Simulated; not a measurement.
# O6NiMoSr2, PBE +U: a self-consistent calculation at fixed positions

Program: an electronic-structure code (development build), plane waves with its own PAW datasets. The cell is strained, with displaced atoms. It was generated, and needn't be a real material.

## Input

Lengths are in Å, energies in eV and positions fractional. Keys for the starting density, mixing and convergence are left out.

```yaml
crystal:
  lattice:
    - [0.080244, 5.543861, 0.104499]
    - [5.725046, 0.080244, 0.129118]
    - [2.810792, 2.737713, -4.031048]
  atoms:
    - { symbol: O, position: [0.238817, 0.239253, 0.515652] }
    - { symbol: O, position: [0.74177, 0.7466, 0.507312] }
    - { symbol: Ni, position: [0.483332, 0.506882, 0.013267] }
    - { symbol: Mo, position: [0.01847, 0.02011, 0.984533] }
    - { symbol: Sr, position: [0.738892, 0.225393, 0.514123] }
    - { symbol: Sr, position: [0.244039, 0.751098, 0.485658] }
    - { symbol: O, position: [0.20426, 0.292264, 0.976365] }
    - { symbol: O, position: [0.26942, 0.777865, 0.006977] }
    - { symbol: O, position: [0.780031, 0.71561, 0.003283] }
    - { symbol: O, position: [0.726174, 0.216758, 0.997506] }
kpoints:
  mp_grid: { grid: [4, 4, 4], shift: [0.0, 0.0, 0.5] }
magnetization:
  spin_polarized: true
scf:
  occupations: { method: fermi_dirac }
hamiltonian:
  pseudopotentials: { kind: paw }
  xc: pbe
  hubbard:
    projectors: all-electron-ortho-atomic
    sites:
      - { species: Mo, l: d, u: 4.39, j: 0.82 }
      - { species: Ni, l: d, u: 5.1, j: 0.45 }
    double_counting: amf
basis:
  ecutwfc: 420
```

## Result

- Free energy: -21297.0219 eV per cell, -2129.7022 eV per atom (its zero depends on the PAW datasets)
- Energy extrapolated to zero smearing: -21297.0214 eV per cell
- Valence electrons: 88
- k-points at the start of the run: 32
- Spin: collinear
- Total spin moment of the cell: about 0.0 μB

Electrons near each atom are the smooth valence density's integral over a sphere (radii in Å: O 0.95, Ni 1.38, Mo 1.40, Sr 1.40). The spheres may overlap, only waves up to 11 Å⁻¹ are summed, and the values aren't ionic charges. The spin moments are the program's own, from other spheres that don't overlap.

| Atom | Electrons | Spin moment, μB |
|---|---|---|
| O 1 | 5.69 | 0.01 |
| O 2 | 5.61 | 0.01 |
| Ni 3 | 17.61 | 0.00 |
| Mo 4 | 13.30 | 0.00 |
| Sr 5 | 8.00 | 0.00 |
| Sr 6 | 8.02 | 0.00 |
| O 7 | 5.72 | -0.02 |
| O 8 | 5.72 | 0.02 |
| O 9 | 5.63 | -0.03 |
| O 10 | 5.68 | 0.01 |

Long-wave Fourier components of the smooth valence density, as its integral over the cell times exp(-iG·r), in electrons:

| h k l | d, Å | Re | Im |
|---|---|---|---|
| 0 1 0 | 4.806 | -4.40 | -0.29 |
| 1 0 0 | 4.683 | -4.24 | -2.55 |
| 0 1 1 | 4.613 | -4.29 | 1.62 |
| 1 0 1 | 4.531 | -4.46 | -0.14 |
| 0 0 1 | 4.143 | 22.5 | 0.96 |
| 1 1 1 | 4.034 | 21.9 | -3.71 |
| 1 -1 0 | 3.926 | 21.1 | 3.38 |
| 1 1 0 | 2.976 | 20.1 | -0.72 |
| 0 2 1 | 2.860 | 21.3 | -2.19 |
| 1 -1 1 | 2.856 | 18.6 | 3.09 |
| 1 -1 -1 | 2.843 | 19.1 | 1.40 |
| 1 1 2 | 2.811 | 19.2 | -1.55 |
| 2 0 1 | 2.770 | 21.2 | 0.76 |
| 0 1 -1 | 2.531 | -9.15 | -1.79 |

This state isn't known to be the ground state.
